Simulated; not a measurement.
# C2O10Ce2Na2, r2SCAN: a self-consistent calculation at fixed positions

Program: an electronic-structure code (development build), plane waves with its own PAW datasets. The cell is a known structure type with other elements put in, at an estimated volume. It was generated, and needn't be a real material.

## Input

Lengths are in Å, energies in eV and positions fractional. Keys for the starting density, mixing and convergence are left out.

```yaml
crystal:
  lattice:
    - [5.05834535, 0.0, 0.0]
    - [0.0, 11.12502593, 0.0]
    - [0.0, 0.0, 4.55001094]
  atoms:
    - { symbol: C, position: [0.0, 0.5, 0.452] }
    - { symbol: C, position: [0.5, 0.0, 0.548] }
    - { symbol: O, position: [0.257, 0.0, 0.708] }
    - { symbol: O, position: [0.757, 0.5, 0.292] }
    - { symbol: O, position: [0.743, 0.0, 0.708] }
    - { symbol: O, position: [0.243, 0.5, 0.292] }
    - { symbol: O, position: [0.0, 0.802, 0.25] }
    - { symbol: O, position: [0.5, 0.302, 0.75] }
    - { symbol: O, position: [0.0, 0.198, 0.25] }
    - { symbol: O, position: [0.5, 0.698, 0.75] }
    - { symbol: O, position: [0.5, 0.0, 0.24] }
    - { symbol: O, position: [0.0, 0.5, 0.76] }
    - { symbol: Ce, position: [0.0, 0.0, 0.25] }
    - { symbol: Ce, position: [0.5, 0.5, 0.75] }
    - { symbol: Na, position: [0.0, 0.25, 0.75] }
    - { symbol: Na, position: [0.5, 0.75, 0.25] }
kpoints:
  mp_grid: { grid: [4, 2, 4], shift: [0.0, 0.5, 0.5] }
magnetization:
  spin_polarized: false
scf:
  occupations: { method: fermi_dirac }
  lower_state_search: standard
hamiltonian:
  pseudopotentials: { kind: paw }
  xc: r2scan
basis:
  ecutwfc: 500
```

## Result

- Free energy: -22347.4472 eV per cell, -1396.7154 eV per atom (its zero depends on the PAW datasets)
- Energy extrapolated to zero smearing: -22347.2224 eV per cell
- Valence electrons: 110
- k-points at the start of the run: 6
- Spin: not polarised

Electrons near each atom are the smooth valence density's integral over a sphere (radii in Å: C 1.06, O 0.95, Ce 1.40, Na 1.40). The spheres may overlap, only waves up to 11 Å⁻¹ are summed, and the values aren't ionic charges.

| Atom | Electrons |
|---|---|
| C 1 | 4.65 |
| C 2 | 4.65 |
| O 3 | 5.75 |
| O 4 | 5.75 |
| O 5 | 5.75 |
| O 6 | 5.75 |
| O 7 | 5.43 |
| O 8 | 5.43 |
| O 9 | 5.48 |
| O 10 | 5.48 |
| O 11 | 5.79 |
| O 12 | 5.79 |
| Ce 13 | 9.28 |
| Ce 14 | 9.28 |
| Na 15 | 8.27 |
| Na 16 | 8.27 |

Long-wave Fourier components of the smooth valence density, as its integral over the cell times exp(-iG·r), in electrons:

| h k l | d, Å | Re | Im |
|---|---|---|---|
| 0 2 0 | 5.562 | 22.6 | -0.02 |
| 1 1 0 | 4.605 | 4.65 | -15.1 |
| 1 -1 0 | 4.605 | 4.65 | 15.1 |
| 0 0 1 | 4.550 | -10.3 | 0.00 |
| 0 1 1 | 4.211 | 14.7 | -9.29 |
| 0 1 -1 | 4.211 | -14.7 | 9.29 |
| 0 2 1 | 3.522 | -8.98 | -0.01 |
| 0 2 -1 | 3.522 | -8.98 | -0.01 |
| 1 0 1 | 3.383 | 0.00 | -8.68 |
| 1 0 -1 | 3.383 | 0.00 | 8.68 |
| 1 1 1 | 3.236 | 3.48 | 0.01 |
| 1 1 -1 | 3.236 | 3.48 | 0.01 |
| 1 -1 1 | 3.236 | 3.48 | -0.01 |
| 1 -1 -1 | 3.236 | 3.48 | -0.01 |

This state isn't known to be the ground state.
